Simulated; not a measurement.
# RhB3La, ωPBEh: a self-consistent calculation at fixed positions

Program: an electronic-structure code (development build), plane waves with its own PAW datasets. The cell is a known structure type with other elements put in, then strained and with its atoms displaced. It was generated, and needn't be a real material.

## Input

Lengths are in Å, energies in eV and positions fractional. Keys for the starting density, mixing and convergence are left out.

```yaml
crystal:
  lattice:
    - [0.065598, 3.975955, 0.005807]
    - [3.759881, 0.065598, -0.060565]
    - [1.982314, 2.014105, -4.450004]
  atoms:
    - { symbol: Rh, position: [0.054834, 0.97285, 0.003935] }
    - { symbol: B, position: [0.742624, 0.763552, 0.486557] }
    - { symbol: B, position: [0.626897, 0.14124, 0.791941] }
    - { symbol: B, position: [0.112134, 0.654054, 0.772754] }
    - { symbol: La, position: [0.338715, 0.401217, 0.312041] }
kpoints:
  mp_grid: { grid: [3, 4, 3], shift: [0, 0, 0] }
magnetization:
  spin_polarized: false
scf:
  occupations: { method: fermi_dirac }
hamiltonian:
  pseudopotentials: { kind: paw }
  xc: wpbeh
basis:
  ecutwfc: 420
```

## Result

The hybrid ran on the mesh above. Its free energy and density were then corrected to a 5×5×4 mesh, by adding the change that a PBE run showed between the two meshes.

- Free energy: -13119.4618 eV per cell, -2623.8924 eV per atom (its zero depends on the PAW datasets)
- Valence electrons: 37
- k-points at the start of the run: 19
- Spin: not polarised

Electrons near each atom are the smooth valence density's integral over a sphere (radii in Å: Rh 1.40, B 1.15, La 1.40). The spheres may overlap, only waves up to 11 Å⁻¹ are summed, and the values aren't ionic charges.

| Atom | Electrons |
|---|---|
| Rh 1 | 16.92 |
| B 2 | 2.57 |
| B 3 | 2.60 |
| B 4 | 2.71 |
| La 5 | 8.41 |

Long-wave Fourier components of the smooth valence density, as its integral over the cell times exp(-iG·r), in electrons:

| h k l | d, Å | Re | Im |
|---|---|---|---|
| 0 0 1 | 4.421 | 9.78 | -2.67 |
| 1 0 0 | 3.630 | 8.77 | -6.90 |
| 1 0 1 | 3.620 | 8.38 | -1.52 |
| 0 1 1 | 3.498 | 10.8 | 5.03 |
| 0 1 0 | 3.419 | 7.93 | 0.85 |
| 1 1 1 | 2.778 | 12.0 | -2.28 |
| 1 -1 0 | 2.685 | 10.2 | -3.82 |
| 1 1 2 | 2.374 | 5.07 | -5.17 |
| 1 0 -1 | 2.372 | 10.2 | -3.88 |
| 1 0 2 | 2.363 | 9.61 | -1.99 |
| 0 1 2 | 2.356 | 10.6 | 1.56 |
| 1 1 0 | 2.330 | 7.40 | 2.37 |
| 1 -1 -1 | 2.321 | 4.30 | -0.93 |
| 0 1 -1 | 2.284 | 9.71 | -0.33 |

This state isn't known to be the ground state.
